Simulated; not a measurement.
# H7ReSe4, a composed functional: a self-consistent calculation at fixed positions

Program: an electronic-structure code (development build), plane waves with its own PAW datasets. The cell is a crystal's, with a point defect. It was generated, and needn't be a real material.

## Input

Lengths are in Å, energies in eV and positions fractional. Keys for the starting density, mixing and convergence are left out.

```yaml
crystal:
  lattice:
    - [-3.176562, 3.117074, 6.125287]
    - [3.053475, -3.234808, 6.122611]
    - [3.08894, 3.149862, -0.060205]
  atoms:
    - { symbol: H, position: [0.104059, 0.138486, 0.484458] }
    - { symbol: H, position: [0.123239, 0.620732, 0.971953] }
    - { symbol: H, position: [0.637746, 0.131599, 0.025731] }
    - { symbol: Re, position: [0.632296, 0.624625, 0.492538] }
    - { symbol: H, position: [0.373844, 0.376247, 0.525661] }
    - { symbol: H, position: [0.351834, 0.887914, 0.952336] }
    - { symbol: H, position: [0.893493, 0.379473, 0.003121] }
    - { symbol: H, position: [0.852655, 0.860327, 0.506207] }
    - { symbol: Se, position: [0.96391, 0.995322, 0.969452] }
    - { symbol: Se, position: [0.999938, 0.476077, 0.461719] }
    - { symbol: Se, position: [0.502389, 0.017852, 0.503719] }
    - { symbol: Se, position: [0.470603, 0.497183, 0.008903] }
kpoints:
  mp_grid: { grid: [3, 3, 4], shift: [0.5, 0.5, 0.0] }
magnetization:
  spin_polarized: false
scf:
  occupations: { method: gaussian, width: 0.0679 }
  lower_state_search: "off"
hamiltonian:
  pseudopotentials: { kind: paw }
  xc: { exchange: r2scan, correlation: pbe }
total_charge: -2
basis:
  ecutwfc: 500
```

## Result

- Free energy: -32875.6712 eV per cell, -2739.6393 eV per atom (its zero depends on the PAW datasets)
- Energy extrapolated to zero smearing: -32875.6615 eV per cell
- Valence electrons: 88
- k-points at the start of the run: 19
- Spin: not polarised

Electrons near each atom are the smooth valence density's integral over a sphere (radii in Å: H 0.66, Re 1.40, Se 1.40). The spheres may overlap, only waves up to 11 Å⁻¹ are summed, and the values aren't ionic charges.

| Atom | Electrons |
|---|---|
| H 1 | 0.45 |
| H 2 | 0.47 |
| H 3 | 0.45 |
| Re 4 | 13.15 |
| H 5 | 0.51 |
| H 6 | 0.44 |
| H 7 | 0.45 |
| H 8 | 0.44 |
| Se 9 | 14.67 |
| Se 10 | 14.77 |
| Se 11 | 14.73 |
| Se 12 | 14.79 |

Long-wave Fourier components of the smooth valence density, as its integral over the cell times exp(-iG·r), in electrons:

| h k l | d, Å | Re | Im |
|---|---|---|---|
| 1 0 0 | 7.200 | -8.16 | 10.0 |
| 0 1 0 | 7.193 | -8.72 | 4.90 |
| 1 1 0 | 6.122 | -1.15 | -5.58 |
| 1 -1 0 | 4.448 | 10.0 | 5.06 |
| 0 0 1 | 4.410 | -10.1 | -1.24 |
| 0 1 -1 | 3.814 | 6.50 | -9.77 |
| 1 0 -1 | 3.761 | 6.41 | -6.76 |
| 1 0 1 | 3.760 | 6.58 | -6.78 |
| 2 1 0 | 3.711 | 6.26 | 2.94 |
| 1 2 0 | 3.708 | 6.32 | 13.2 |
| 0 1 1 | 3.707 | 5.47 | 3.20 |
| 1 1 -1 | 3.626 | 48.8 | 10.5 |
| 2 0 0 | 3.600 | 45.1 | 0.35 |
| 0 2 0 | 3.597 | 47.2 | -6.89 |

This state isn't known to be the ground state.
